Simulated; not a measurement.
# Pt2Mo, a composed functional: a self-consistent calculation at fixed positions

Program: an electronic-structure code (development build), plane waves with its own PAW datasets. The cell matches entry 1522847 of the Crystallography Open Database, at 1.010 times its volume per atom.

## Input

Lengths are in Å, energies in eV and positions fractional. Keys for the starting density, mixing and convergence are left out.

```yaml
crystal:
  lattice:
    - [-1.38729812, 4.16239609, 1.97583363]
    - [1.38729812, -4.16239609, 1.97583363]
    - [1.38729812, 4.16239609, -1.97583363]
  atoms:
    - { symbol: Pt, position: [0.353, 0.0, 0.353] }
    - { symbol: Pt, position: [0.647, 0.0, 0.647] }
    - { symbol: Mo, position: [0.0, 0.0, 0.0] }
kpoints:
  mp_grid: { grid: [5, 8, 7], shift: [0.5, 0.0, 0.0] }
magnetization:
  spin_polarized: false
scf:
  occupations: { method: fermi_dirac }
  lower_state_search: "off"
hamiltonian:
  pseudopotentials: { kind: paw }
  xc: { exchange: { slater: 0.57, pbe: 0.43 }, correlation: pbe }
basis:
  ecutwfc: 420
```

## Result

- Free energy: -29491.0884 eV per cell, -9830.3628 eV per atom (its zero depends on the PAW datasets)
- Energy extrapolated to zero smearing: -29491.0597 eV per cell
- Valence electrons: 50
- k-points at the start of the run: 141
- Spin: not polarised

Electrons near each atom are the smooth valence density's integral over a sphere (radii in Å: Pt 1.40, Mo 1.40). The spheres may overlap, only waves up to 11 Å⁻¹ are summed, and the values aren't ionic charges.

| Atom | Electrons |
|---|---|
| Pt 1 | 17.24 |
| Pt 2 | 17.24 |
| Mo 3 | 12.79 |

Long-wave Fourier components of the smooth valence density, as its integral over the cell times exp(-iG·r), in electrons:

| h k l | d, Å | Re | Im |
|---|---|---|---|
| 1 -1 1 | 4.162 | 2.60 | 0.00 |
| 0 1 -1 | 3.570 | -6.01 | 0.00 |
| 1 0 0 | 3.570 | -6.01 | 0.00 |
| 0 0 1 | 2.632 | -4.83 | 0.00 |
| 1 -1 0 | 2.632 | -4.83 | 0.00 |
| 1 -2 2 | 2.271 | 19.8 | 0.00 |
| 2 -1 1 | 2.271 | 19.8 | 0.00 |
| 0 1 0 | 2.271 | 20.8 | 0.00 |
| 1 0 -1 | 2.271 | 20.8 | 0.00 |
| 2 -2 2 | 2.081 | -6.95 | 0.00 |
| 2 -1 0 | 1.993 | 0.86 | 0.00 |
| 0 1 -2 | 1.993 | 0.86 | 0.00 |
| 1 0 1 | 1.993 | 0.86 | 0.00 |
| 1 -2 1 | 1.993 | 0.86 | 0.00 |

This state isn't known to be the ground state.
